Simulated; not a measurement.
# HgPd3, a composed functional: a self-consistent calculation at fixed positions

Program: an electronic-structure code (development build), plane waves with its own PAW datasets. The cell is a known structure type with other elements put in, at an estimated volume. It was generated, and needn't be a real material.

## Input

Lengths are in Å, energies in eV and positions fractional. Keys for the starting density, mixing and convergence are left out.

```yaml
crystal:
  lattice:
    - [0.0, 4.076637, 0.0]
    - [4.076637, 0.0, 0.0]
    - [2.038318, 2.038318, -3.685787]
  atoms:
    - { symbol: Hg, position: [0.0, 0.0, 0.0] }
    - { symbol: Pd, position: [0.75, 0.25, 0.5] }
    - { symbol: Pd, position: [0.25, 0.75, 0.5] }
    - { symbol: Pd, position: [0.5, 0.5, 0.0] }
kpoints:
  mp_grid: { grid: [3, 3, 3], shift: [0, 0, 0] }
magnetization:
  spin_polarized: false
scf:
  occupations: { method: fermi_dirac }
hamiltonian:
  pseudopotentials: { kind: paw }
  xc: { preset: r2scan0, exx: 0.224 }
basis:
  ecutwfc: 500
```

## Result

The hybrid ran on the mesh above. Its free energy and density were then corrected to a 5×5×5 mesh, by adding the change that an r2SCAN run showed between the two meshes.

- Free energy: -34780.2942 eV per cell, -8695.0736 eV per atom (its zero depends on the PAW datasets)
- Valence electrons: 74
- k-points at the start of the run: 6
- Spin: not polarised

Electrons near each atom are the smooth valence density's integral over a sphere (radii in Å: Hg 1.40, Pd 1.40). The spheres may overlap, only waves up to 11 Å⁻¹ are summed, and the values aren't ionic charges.

| Atom | Electrons |
|---|---|
| Hg 1 | 18.81 |
| Pd 2 | 17.48 |
| Pd 3 | 17.48 |
| Pd 4 | 17.44 |

Long-wave Fourier components of the smooth valence density, as its integral over the cell times exp(-iG·r), in electrons:

| h k l | d, Å | Re | Im |
|---|---|---|---|
| 0 0 1 | 3.686 | 0.98 | 0.00 |
| 0 1 0 | 3.567 | 0.98 | 0.00 |
| 0 1 1 | 3.567 | 0.98 | 0.00 |
| 1 0 0 | 3.567 | 0.98 | 0.00 |
| 1 0 1 | 3.567 | 0.98 | 0.00 |
| 1 1 1 | 2.883 | 0.73 | 0.00 |
| 1 -1 0 | 2.883 | 0.73 | 0.00 |
| 1 1 0 | 2.271 | 35.9 | 0.00 |
| 1 1 2 | 2.271 | 35.9 | 0.00 |
| 1 -1 1 | 2.271 | 35.9 | 0.00 |
| 1 -1 -1 | 2.271 | 35.9 | 0.00 |
| 0 1 2 | 2.104 | 0.39 | 0.00 |
| 0 1 -1 | 2.104 | 0.39 | 0.00 |
| 1 0 2 | 2.104 | 0.39 | 0.00 |

This state isn't known to be the ground state.
